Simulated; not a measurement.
# TiSrLi2S4, a composed functional: a self-consistent calculation at fixed positions

Program: an electronic-structure code (development build), plane waves with its own PAW datasets. The cell is a known structure type with other elements put in, at an estimated volume. It was generated, and needn't be a real material.

## Input

Lengths are in Å, energies in eV and positions fractional. Keys for the starting density, mixing and convergence are left out.

```yaml
crystal:
  lattice:
    - [-3.28774055, 3.28774055, 3.90934439]
    - [3.28774055, -3.28774055, 3.90934439]
    - [3.28774055, 3.28774055, -3.90934439]
  atoms:
    - { symbol: Ti, position: [0.0, 0.0, 0.0] }
    - { symbol: Sr, position: [0.5, 0.5, 0.0] }
    - { symbol: Li, position: [0.25, 0.75, 0.5] }
    - { symbol: Li, position: [0.75, 0.25, 0.5] }
    - { symbol: S, position: [0.03526, 0.03526, 0.4132] }
    - { symbol: S, position: [0.96474, 0.37794, 0.0] }
    - { symbol: S, position: [0.62206, 0.62206, 0.5868] }
    - { symbol: S, position: [0.37794, 0.96474, 0.0] }
kpoints:
  mp_grid: { grid: [4, 4, 4], shift: [0.0, 0.0, 0.0] }
magnetization:
  spin_polarized: false
scf:
  occupations: { method: fermi_dirac }
  lower_state_search: "off"
hamiltonian:
  pseudopotentials: { kind: paw }
  xc: { exchange: rpw86, correlation: vwn5 }
basis:
  ecutwfc: 420
```

## Result

- Free energy: -10333.4960 eV per cell, -1291.6870 eV per atom (its zero depends on the PAW datasets)
- Energy extrapolated to zero smearing: -10333.4960 eV per cell
- Valence electrons: 52
- k-points at the start of the run: 13
- Spin: not polarised

Electrons near each atom are the smooth valence density's integral over a sphere (radii in Å: Ti 1.40, Sr 1.40, Li 1.40, S 1.32). The spheres may overlap, only waves up to 11 Å⁻¹ are summed, and the values aren't ionic charges.

| Atom | Electrons |
|---|---|
| Ti 1 | 10.99 |
| Sr 2 | 8.00 |
| Li 3 | 2.84 |
| Li 4 | 2.84 |
| S 5 | 5.45 |
| S 6 | 5.45 |
| S 7 | 5.45 |
| S 8 | 5.45 |

Long-wave Fourier components of the smooth valence density, as its integral over the cell times exp(-iG·r), in electrons:

| h k l | d, Å | Re | Im |
|---|---|---|---|
| 0 1 0 | 5.032 | 4.89 | 0.00 |
| 0 1 -1 | 5.032 | 4.89 | 0.00 |
| 1 0 0 | 5.032 | 4.89 | 0.00 |
| 1 0 -1 | 5.032 | 4.89 | 0.00 |
| 0 0 1 | 4.650 | 12.9 | 0.00 |
| 1 -1 0 | 4.650 | 12.9 | 0.00 |
| 1 1 -1 | 3.909 | 1.85 | 0.00 |
| 1 -1 1 | 3.288 | 5.90 | 0.00 |
| 1 -1 -1 | 3.288 | 5.90 | 0.00 |
| 0 2 -1 | 2.992 | 15.2 | 8.53 |
| 1 1 0 | 2.992 | 15.2 | -8.53 |
| 1 1 -2 | 2.992 | 15.2 | -8.53 |
| 2 0 -1 | 2.992 | 15.2 | 8.53 |
| 0 1 1 | 2.752 | 1.54 | -4.20 |

This state isn't known to be the ground state.
